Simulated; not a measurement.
# CsFe2Sb2, a composed functional: a self-consistent calculation at fixed positions

Program: an electronic-structure code (development build), plane waves with its own PAW datasets. The cell is strained, with displaced atoms. It was generated, and needn't be a real material.

## Input

Lengths are in Å, energies in eV and positions fractional. Keys for the starting density, mixing and convergence are left out.

```yaml
crystal:
  lattice:
    - [0.010751, 4.026244, 0.004209]
    - [4.077162, 0.010751, -0.009815]
    - [2.061832, 2.010833, -7.404351]
  atoms:
    - { symbol: Cs, position: [0.006272, 0.006537, 0.999429] }
    - { symbol: Fe, position: [0.7594, 0.24426, 0.497596] }
    - { symbol: Fe, position: [0.219427, 0.739556, 0.493634] }
    - { symbol: Sb, position: [0.364651, 0.352927, 0.252351] }
    - { symbol: Sb, position: [0.628409, 0.616609, 0.728079] }
kpoints:
  mp_grid: { grid: [5, 5, 3], shift: [0.5, 0.5, 0.5] }
magnetization:
  spin_polarized: false
scf:
  occupations: { method: gaussian, width: 0.0122 }
  lower_state_search: "off"
hamiltonian:
  pseudopotentials: { kind: paw }
  xc: { exchange: { slater: 0.51, b88: 0.49 }, correlation: pbe }
basis:
  ecutwfc: 420
```

## Result

- Free energy: -27220.0740 eV per cell, -5444.0148 eV per atom (its zero depends on the PAW datasets)
- Energy extrapolated to zero smearing: -27220.0732 eV per cell
- Valence electrons: 71
- k-points at the start of the run: 38
- Spin: not polarised

Electrons near each atom are the smooth valence density's integral over a sphere (radii in Å: Cs 1.40, Fe 1.40, Sb 1.40). The spheres may overlap, only waves up to 11 Å⁻¹ are summed, and the values aren't ionic charges.

| Atom | Electrons |
|---|---|
| Cs 1 | 6.74 |
| Fe 2 | 15.45 |
| Fe 3 | 15.45 |
| Sb 4 | 13.16 |
| Sb 5 | 13.20 |

Long-wave Fourier components of the smooth valence density, as its integral over the cell times exp(-iG·r), in electrons:

| h k l | d, Å | Re | Im |
|---|---|---|---|
| 0 0 1 | 7.402 | -24.9 | -0.93 |
| 0 1 1 | 3.936 | -9.22 | -2.42 |
| 0 1 0 | 3.926 | -10.3 | -1.59 |
| 1 0 0 | 3.887 | -6.66 | -0.28 |
| 1 0 1 | 3.883 | -13.6 | -1.71 |
| 0 0 2 | 3.701 | 9.12 | -1.09 |
| 0 1 2 | 3.151 | 16.3 | 2.90 |
| 0 1 -1 | 3.136 | 17.6 | 0.35 |
| 1 0 -1 | 3.123 | 14.8 | -0.82 |
| 1 0 2 | 3.116 | 20.7 | 2.37 |
| 1 1 1 | 2.872 | -2.13 | -0.31 |
| 1 -1 0 | 2.857 | -2.29 | -1.61 |
| 1 1 2 | 2.680 | 21.9 | 3.19 |
| 1 1 0 | 2.676 | 21.8 | 2.12 |

This state isn't known to be the ground state.
